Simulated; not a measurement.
# OCH2, a composed functional: a self-consistent calculation at fixed positions

Program: an electronic-structure code (development build), plane waves with its own PAW datasets. The system is an isolated atom, molecule or cluster in a periodic box.

## Input

Lengths are in Å, energies in eV and positions fractional. Keys for the starting density, mixing and convergence are left out.

```yaml
crystal:
  lattice:
    - [13.196306, 0.0, 0.0]
    - [0.0, 13.557335, 0.0]
    - [0.0, 0.0, 12.262312]
  atoms:
    - { symbol: O, position: [0.441875125, 0.569891919, 0.514195519] }
    - { symbol: C, position: [0.4758224, 0.503013561, 0.501054126] }
    - { symbol: H, position: [0.445215051, 0.430108081, 0.475531817] }
    - { symbol: H, position: [0.558124875, 0.498540864, 0.524468183] }
kpoints:
  mp_grid: { grid: [1, 1, 1], shift: [0.0, 0.0, 0.0] }
magnetization:
  spin_polarized: false
scf:
  occupations: { method: cold, width: 0.0504 }
  lower_state_search: "off"
hamiltonian:
  pseudopotentials: { kind: paw }
  xc: { exchange: r2scan, correlation: pbe }
basis:
  ecutwfc: 500
```

## Result

- Free energy: -848.9452 eV per cell, -212.2363 eV per atom (its zero depends on the PAW datasets)
- Energy extrapolated to zero smearing: -848.9452 eV per cell
- Valence electrons: 12
- k-points at the start of the run: 1
- Spin: not polarised

Electrons near each atom are the smooth valence density's integral over a sphere (radii in Å: O 0.95, C 1.06, H 0.66). The spheres may overlap, only waves up to 11 Å⁻¹ are summed, and the values aren't ionic charges.

| Atom | Electrons |
|---|---|
| O 1 | 6.37 |
| C 2 | 6.06 |
| H 3 | 0.88 |
| H 4 | 0.88 |

Long-wave Fourier components of the smooth valence density, as its integral over the cell times exp(-iG·r), in electrons:

| h k l | d, Å | Re | Im |
|---|---|---|---|
| 0 1 0 | 13.557 | -11.1 | 2.27 |
| 1 0 0 | 13.196 | -11.2 | -2.72 |
| 0 0 1 | 12.262 | -11.7 | 0.57 |
| 1 1 0 | 9.456 | 11.1 | 0.34 |
| 1 -1 0 | 9.456 | 9.48 | 4.50 |
| 0 1 1 | 9.094 | 10.4 | -2.74 |
| 0 1 -1 | 9.094 | 11.0 | -1.69 |
| 1 0 1 | 8.983 | 10.9 | 2.12 |
| 1 0 -1 | 8.983 | 10.7 | 3.17 |
| 1 1 1 | 7.488 | -10.6 | 0.26 |
| 1 1 -1 | 7.488 | -11.0 | -0.92 |
| 1 -1 1 | 7.488 | -9.56 | -4.01 |
| 1 -1 -1 | 7.488 | -8.86 | -4.77 |
| 0 2 0 | 6.779 | 8.56 | -3.89 |

This state isn't known to be the ground state.
